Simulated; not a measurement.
# S8Sc4Mn2, a composed functional: a self-consistent calculation at fixed positions

Program: an electronic-structure code (development build), plane waves with its own PAW datasets. The cell matches entry 1532031 of the Crystallography Open Database, at 1.035 times its volume per atom.

## Input

Lengths are in Å, energies in eV and positions fractional. Keys for the starting density, mixing and convergence are left out.

```yaml
crystal:
  lattice:
    - [0.0, 5.36473936, 5.36473936]
    - [5.36473936, 0.0, 5.36473936]
    - [5.36473936, 5.36473936, 0.0]
  atoms:
    - { symbol: S, position: [0.25737, 0.25737, 0.25737] }
    - { symbol: S, position: [0.27211, 0.74263, 0.74263] }
    - { symbol: S, position: [0.25737, 0.25737, 0.72789] }
    - { symbol: S, position: [0.74263, 0.27211, 0.74263] }
    - { symbol: S, position: [0.72789, 0.25737, 0.25737] }
    - { symbol: S, position: [0.74263, 0.74263, 0.74263] }
    - { symbol: S, position: [0.25737, 0.72789, 0.25737] }
    - { symbol: S, position: [0.74263, 0.74263, 0.27211] }
    - { symbol: Sc, position: [0.5, 0.5, 0.5] }
    - { symbol: Sc, position: [0.0, 0.5, 0.5] }
    - { symbol: Sc, position: [0.5, 0.5, 0.0] }
    - { symbol: Sc, position: [0.5, 0.0, 0.5] }
    - { symbol: Mn, position: [0.125, 0.125, 0.125] }
    - { symbol: Mn, position: [0.875, 0.875, 0.875] }
kpoints:
  mp_grid: { grid: [3, 3, 3], shift: [0.0, 0.0, 0.0] }
magnetization:
  spin_polarized: false
scf:
  occupations: { method: fermi_dirac }
  lower_state_search: "off"
hamiltonian:
  pseudopotentials: { kind: paw }
  xc:
    exchange: { pbe: { weight: 1.0, kappa: 0.474, mu: 0.2239 } }
    correlation: lyp
total_charge: 2
basis:
  ecutwfc: 420
```

## Result

- Free energy: -23549.7474 eV per cell, -1682.1248 eV per atom (its zero depends on the PAW datasets)
- Energy extrapolated to zero smearing: -23549.4208 eV per cell
- Valence electrons: 120
- k-points at the start of the run: 4
- Spin: not polarised

Electrons near each atom are the smooth valence density's integral over a sphere (radii in Å: S 1.32, Sc 1.40, Mn 1.40). The spheres may overlap, only waves up to 11 Å⁻¹ are summed, and the values aren't ionic charges.

| Atom | Electrons |
|---|---|
| S 1 | 5.29 |
| S 2 | 5.29 |
| S 3 | 5.29 |
| S 4 | 5.29 |
| S 5 | 5.29 |
| S 6 | 5.29 |
| S 7 | 5.29 |
| S 8 | 5.29 |
| Sc 9 | 9.47 |
| Sc 10 | 9.47 |
| Sc 11 | 9.47 |
| Sc 12 | 9.47 |
| Mn 13 | 13.96 |
| Mn 14 | 13.96 |

Long-wave Fourier components of the smooth valence density, as its integral over the cell times exp(-iG·r), in electrons:

| h k l | d, Å | Re | Im |
|---|---|---|---|
| 0 1 0 | 6.195 | -2.23 | 0.00 |
| 1 0 0 | 6.195 | -2.23 | 0.00 |
| 1 1 1 | 6.195 | 2.23 | 0.00 |
| 0 0 1 | 6.195 | -2.23 | 0.00 |
| 1 -1 0 | 3.793 | 23.2 | 0.00 |
| 1 2 1 | 3.793 | -23.2 | 0.00 |
| 2 1 1 | 3.793 | -23.2 | 0.00 |
| 0 1 -1 | 3.793 | 23.2 | 0.00 |
| 1 0 -1 | 3.793 | 23.2 | 0.00 |
| 1 1 2 | 3.793 | -23.2 | 0.00 |
| 0 2 1 | 3.235 | -27.9 | 0.00 |
| 1 -1 1 | 3.235 | 27.9 | 0.00 |
| 1 -1 -1 | 3.235 | 27.9 | 0.00 |
| 2 0 1 | 3.235 | -27.9 | 0.00 |

This state isn't known to be the ground state.
